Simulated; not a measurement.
# NaNbO3, HSE06: a self-consistent calculation at fixed positions

Program: an electronic-structure code (development build), plane waves with its own PAW datasets. The cell is strained, with displaced atoms. It was generated, and needn't be a real material.

## Input

Lengths are in Å, energies in eV and positions fractional. Keys for the starting density, mixing and convergence are left out.

```yaml
crystal:
  lattice:
    - [3.83323, 0.110879, -0.050904]
    - [0.110879, 3.740295, 0.095453]
    - [-0.050904, 0.095453, 3.83282]
  atoms:
    - { symbol: Na, position: [0.007092, 0.995033, 0.004739] }
    - { symbol: Nb, position: [0.503851, 0.499586, 0.495817], spin: 1.0 }
    - { symbol: O, position: [0.504943, 0.506573, 0.990045] }
    - { symbol: O, position: [0.003774, 0.501209, 0.493421] }
    - { symbol: O, position: [0.497322, 0.010502, 0.495913] }
kpoints:
  mp_grid: { grid: [3, 3, 3], shift: [0, 0, 0] }
magnetization:
  spin_polarized: true
scf:
  occupations: { method: fermi_dirac, width: 0.0551 }
hamiltonian:
  pseudopotentials: { kind: paw }
  xc: hse06
basis:
  ecutwfc: 420
```

## Result

The hybrid ran on the mesh above. Its free energy and density were then corrected to a 5×5×5 mesh, by adding the change that a PBE run showed between the two meshes.

- Free energy: -7747.0292 eV per cell, -1549.4058 eV per atom (its zero depends on the PAW datasets)
- Valence electrons: 40
- k-points at the start of the run: 14
- Spin: collinear, with every site's spin moment under 0.01 μB

Electrons near each atom are the smooth valence density's integral over a sphere (radii in Å: Na 1.40, Nb 1.40, O 0.95). The spheres may overlap, only waves up to 11 Å⁻¹ are summed, and the values aren't ionic charges.

| Atom | Electrons |
|---|---|
| Na 1 | 8.29 |
| Nb 2 | 12.77 |
| O 3 | 5.90 |
| O 4 | 5.90 |
| O 5 | 5.96 |

Long-wave Fourier components of the smooth valence density, as the integral over the cell of the density times exp(-iG·r), in electrons:

| h k l | d, Å | Re | Im |
|---|---|---|---|
| 0 0 1 | 3.828 | -6.07 | -0.45 |
| 1 0 0 | 3.827 | -6.07 | -0.17 |
| 0 1 0 | 3.732 | -5.94 | 0.11 |
| 1 1 0 | 2.755 | 8.06 | -0.17 |
| 1 0 -1 | 2.746 | 8.08 | 0.25 |
| 0 1 1 | 2.744 | 8.04 | 0.41 |
| 1 0 1 | 2.668 | 7.87 | -0.50 |
| 0 1 -1 | 2.606 | 7.74 | 0.87 |
| 1 -1 0 | 2.596 | 7.70 | -0.87 |
| 1 1 1 | 2.255 | 11.9 | -0.36 |
| 1 1 -1 | 2.218 | 11.8 | -0.69 |
| 1 -1 -1 | 2.206 | 11.7 | -0.21 |
| 1 -1 1 | 2.095 | 11.2 | 0.10 |
| 0 0 2 | 1.914 | 17.3 | 0.63 |

This state isn't known to be the ground state.
